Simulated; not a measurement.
# O, a composed functional: a self-consistent calculation at fixed positions

Program: an electronic-structure code (development build), plane waves with its own PAW datasets. The system is an isolated atom, molecule or cluster in a periodic box.

## Input

Lengths are in Å, energies in eV and positions fractional. Keys for the starting density, mixing and convergence are left out.

```yaml
crystal:
  lattice:
    - [10.692486, 0.0, 0.0]
    - [0.0, 9.403871, 0.0]
    - [0.0, 0.0, 10.620656]
  atoms:
    - { symbol: O, position: [0.301806, 0.697195, 0.505583] }
kpoints:
  mp_grid: { grid: [1, 1, 1], shift: [0.0, 0.0, 0.0] }
magnetization:
  spin_polarized: false
scf:
  occupations: { method: fermi_dirac }
  lower_state_search: "off"
hamiltonian:
  pseudopotentials: { kind: paw }
  xc: { exchange: r2scan, correlation: pbesol }
basis:
  ecutwfc: 500
```

## Result

- Free energy: -561.6391 eV per cell, -561.6391 eV per atom (its zero depends on the PAW datasets)
- Energy extrapolated to zero smearing: -561.4482 eV per cell
- Valence electrons: 6
- k-points at the start of the run: 1
- Spin: not polarised

Electrons near each atom are the smooth valence density's integral over a sphere (radii in Å: O 0.95). The spheres may overlap, only waves up to 11 Å⁻¹ are summed, and the values aren't ionic charges.

| Atom | Electrons |
|---|---|
| O 1 | 5.03 |

Long-wave Fourier components of the smooth valence density, as its integral over the cell times exp(-iG·r), in electrons:

| h k l | d, Å | Re | Im |
|---|---|---|---|
| 1 0 0 | 10.693 | -1.86 | -5.52 |
| 0 0 1 | 10.621 | -5.81 | 0.20 |
| 0 1 0 | 9.404 | -1.88 | 5.45 |
| 1 0 1 | 7.535 | 1.99 | 5.28 |
| 1 0 -1 | 7.535 | 1.62 | 5.41 |
| 1 1 0 | 7.061 | 5.60 | 0.04 |
| 1 -1 0 | 7.061 | -4.43 | 3.42 |
| 0 1 1 | 7.041 | 1.64 | -5.35 |
| 0 1 -1 | 7.041 | 2.01 | -5.22 |
| 1 1 1 | 5.880 | -5.43 | 0.16 |
| 1 1 -1 | 5.880 | -5.43 | -0.23 |
| 1 -1 1 | 5.880 | 4.18 | -3.47 |
| 1 -1 -1 | 5.880 | 4.42 | -3.17 |
| 2 0 0 | 5.346 | -4.24 | 3.23 |

This state isn't known to be the ground state.
